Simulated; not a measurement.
# Cs2H6B6, a composed functional: a self-consistent calculation at fixed positions

Program: an electronic-structure code (development build), plane waves with its own PAW datasets. The cell is disordered. It was generated, and needn't be a real material.

## Input

Lengths are in Å, energies in eV and positions fractional. Keys for the starting density, mixing and convergence are left out.

```yaml
crystal:
  lattice:
    - [6.825329, 0.668778, 0.202818]
    - [0.237646, 6.366711, 0.4524]
    - [0.265385, 0.092145, 5.355408]
  atoms:
    - { symbol: Cs, position: [0.767656, 0.278737, 0.483121] }
    - { symbol: Cs, position: [0.613118, 0.822953, 0.023767] }
    - { symbol: H, position: [0.104042, 0.965444, 0.380909] }
    - { symbol: H, position: [0.432308, 0.471967, 0.82591] }
    - { symbol: H, position: [0.204409, 0.996723, 0.049622] }
    - { symbol: H, position: [0.04146, 0.074429, 0.900499] }
    - { symbol: H, position: [0.968611, 0.984618, 0.141483] }
    - { symbol: H, position: [0.603375, 0.707304, 0.538126] }
    - { symbol: B, position: [0.31122, 0.23907, 0.894228] }
    - { symbol: B, position: [0.892962, 0.746505, 0.507477] }
    - { symbol: B, position: [0.231617, 0.193125, 0.361618] }
    - { symbol: B, position: [0.242716, 0.519944, 0.604071] }
    - { symbol: B, position: [0.352197, 0.451476, 0.169249] }
    - { symbol: B, position: [0.018208, 0.402631, 0.918381] }
kpoints:
  mp_grid: { grid: [3, 3, 4], shift: [0.0, 0.0, 0.5] }
magnetization:
  spin_polarized: false
scf:
  occupations: { method: fermi_dirac }
  lower_state_search: "off"
hamiltonian:
  pseudopotentials: { kind: paw }
  xc: { exchange: pbe, correlation: pbe }
basis:
  ecutwfc: 420
```

## Result

- Free energy: -12349.3769 eV per cell, -882.0983 eV per atom (its zero depends on the PAW datasets)
- Energy extrapolated to zero smearing: -12349.3005 eV per cell
- Valence electrons: 42
- k-points at the start of the run: 18
- Spin: not polarised

Electrons near each atom are the smooth valence density's integral over a sphere (radii in Å: Cs 1.40, H 0.66, B 1.15). The spheres may overlap, only waves up to 11 Å⁻¹ are summed, and the values aren't ionic charges.

| Atom | Electrons |
|---|---|
| Cs 1 | 6.71 |
| Cs 2 | 6.71 |
| H 3 | 0.51 |
| H 4 | 0.53 |
| H 5 | 0.51 |
| H 6 | 0.50 |
| H 7 | 0.51 |
| H 8 | 0.54 |
| B 9 | 2.28 |
| B 10 | 1.97 |
| B 11 | 2.13 |
| B 12 | 2.08 |
| B 13 | 2.22 |
| B 14 | 2.13 |

Long-wave Fourier components of the smooth valence density, as its integral over the cell times exp(-iG·r), in electrons:

| h k l | d, Å | Re | Im |
|---|---|---|---|
| 1 0 0 | 6.781 | -0.94 | 2.08 |
| 0 1 0 | 6.308 | -1.79 | -4.07 |
| 0 0 1 | 5.328 | 0.34 | -1.32 |
| 1 1 0 | 4.950 | -3.35 | -1.26 |
| 1 -1 0 | 4.345 | 4.55 | 5.65 |
| 1 0 1 | 4.338 | -3.97 | -3.01 |
| 0 1 1 | 4.240 | 3.21 | 1.71 |
| 1 0 -1 | 4.056 | -4.32 | -3.85 |
| 0 1 -1 | 3.919 | 2.76 | 6.43 |
| 1 1 1 | 3.850 | -8.23 | -3.23 |
| 1 1 -1 | 3.438 | -5.84 | -0.46 |
| 2 0 0 | 3.390 | -4.19 | -0.87 |
| 1 -1 -1 | 3.385 | 4.73 | 5.92 |
| 1 -1 1 | 3.350 | 3.44 | 2.65 |

This state isn't known to be the ground state.
